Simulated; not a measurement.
# Cr2V2O7, PBE +U: a self-consistent calculation at fixed positions

Program: an electronic-structure code (development build), plane waves with its own PAW datasets. The cell is a known structure type with other elements put in, at an estimated volume. It was generated, and needn't be a real material.

## Input

Lengths are in Å, energies in eV and positions fractional. Keys for the starting density, mixing and convergence are left out.

```yaml
crystal:
  lattice:
    - [3.3885975, 4.39725841, 0.0]
    - [3.3885975, -4.39725841, 0.0]
    - [1.17783403, 0.0, -4.86856583]
  atoms:
    - { symbol: Cr, position: [0.311, 0.689, 0.5] }
    - { symbol: Cr, position: [0.689, 0.311, 0.5] }
    - { symbol: V, position: [0.239, 0.239, 0.097] }
    - { symbol: V, position: [0.761, 0.761, 0.903] }
    - { symbol: O, position: [0.0, 0.0, 0.0] }
    - { symbol: O, position: [0.41, 0.41, 0.781] }
    - { symbol: O, position: [0.59, 0.59, 0.219] }
    - { symbol: O, position: [0.392, 0.07, 0.286] }
    - { symbol: O, position: [0.93, 0.608, 0.714] }
    - { symbol: O, position: [0.608, 0.93, 0.714] }
    - { symbol: O, position: [0.07, 0.392, 0.286] }
kpoints:
  mp_grid: { grid: [4, 4, 4], shift: [0.0, 0.0, 0.5] }
magnetization:
  spin_polarized: true
scf:
  occupations: { method: fermi_dirac }
hamiltonian:
  pseudopotentials: { kind: paw }
  xc: pbe
  hubbard:
    projectors: all-electron-ortho-atomic
    sites:
      - { species: Cr, l: d, u_eff: 1.9 }
      - { species: V, l: d, u_eff: 1.05 }
total_charge: -1
basis:
  ecutwfc: 420
```

## Result

- Free energy: -16544.9951 eV per cell, -1504.0905 eV per atom (its zero depends on the PAW datasets)
- Energy extrapolated to zero smearing: -16544.9519 eV per cell
- Valence electrons: 97
- k-points at the start of the run: 20
- Spin: collinear
- Total spin moment of the cell: about 9.0 μB

Electrons near each atom are the smooth valence density's integral over a sphere (radii in Å: Cr 1.40, V 1.40, O 0.95). The spheres may overlap, only waves up to 11 Å⁻¹ are summed, and the values aren't ionic charges. The spin moments are the program's own, from other spheres that don't overlap.

| Atom | Electrons | Spin moment, μB |
|---|---|---|
| Cr 1 | 13.11 | 3.24 |
| Cr 2 | 13.11 | 3.24 |
| V 3 | 14.68 | 0.47 |
| V 4 | 14.68 | 0.47 |
| O 5 | 5.77 | -0.03 |
| O 6 | 5.78 | -0.05 |
| O 7 | 5.78 | -0.05 |
| O 8 | 5.76 | -0.04 |
| O 9 | 5.76 | -0.04 |
| O 10 | 5.76 | -0.04 |
| O 11 | 5.76 | -0.04 |

Long-wave Fourier components of the smooth valence density, as its integral over the cell times exp(-iG·r), in electrons:

| h k l | d, Å | Re | Im |
|---|---|---|---|
| 0 1 0 | 5.272 | -9.80 | 0.00 |
| 1 0 0 | 5.272 | -9.80 | 0.00 |
| 0 0 1 | 4.869 | -3.37 | 0.00 |
| 1 -1 0 | 4.397 | 10.6 | 0.00 |
| 0 1 1 | 3.968 | -3.82 | 0.00 |
| 1 0 1 | 3.968 | -3.82 | 0.00 |
| 1 1 0 | 3.294 | -7.26 | 0.00 |
| 0 1 -1 | 3.282 | 26.0 | 0.00 |
| 1 0 -1 | 3.282 | 26.0 | 0.00 |
| 1 -1 1 | 3.263 | 36.7 | 0.00 |
| 1 -1 -1 | 3.263 | 36.7 | 0.00 |
| 1 1 1 | 3.085 | -36.9 | 0.00 |
| 1 -2 0 | 2.678 | 12.1 | 0.00 |
| 2 -1 0 | 2.678 | 12.1 | 0.00 |

This state isn't known to be the ground state.
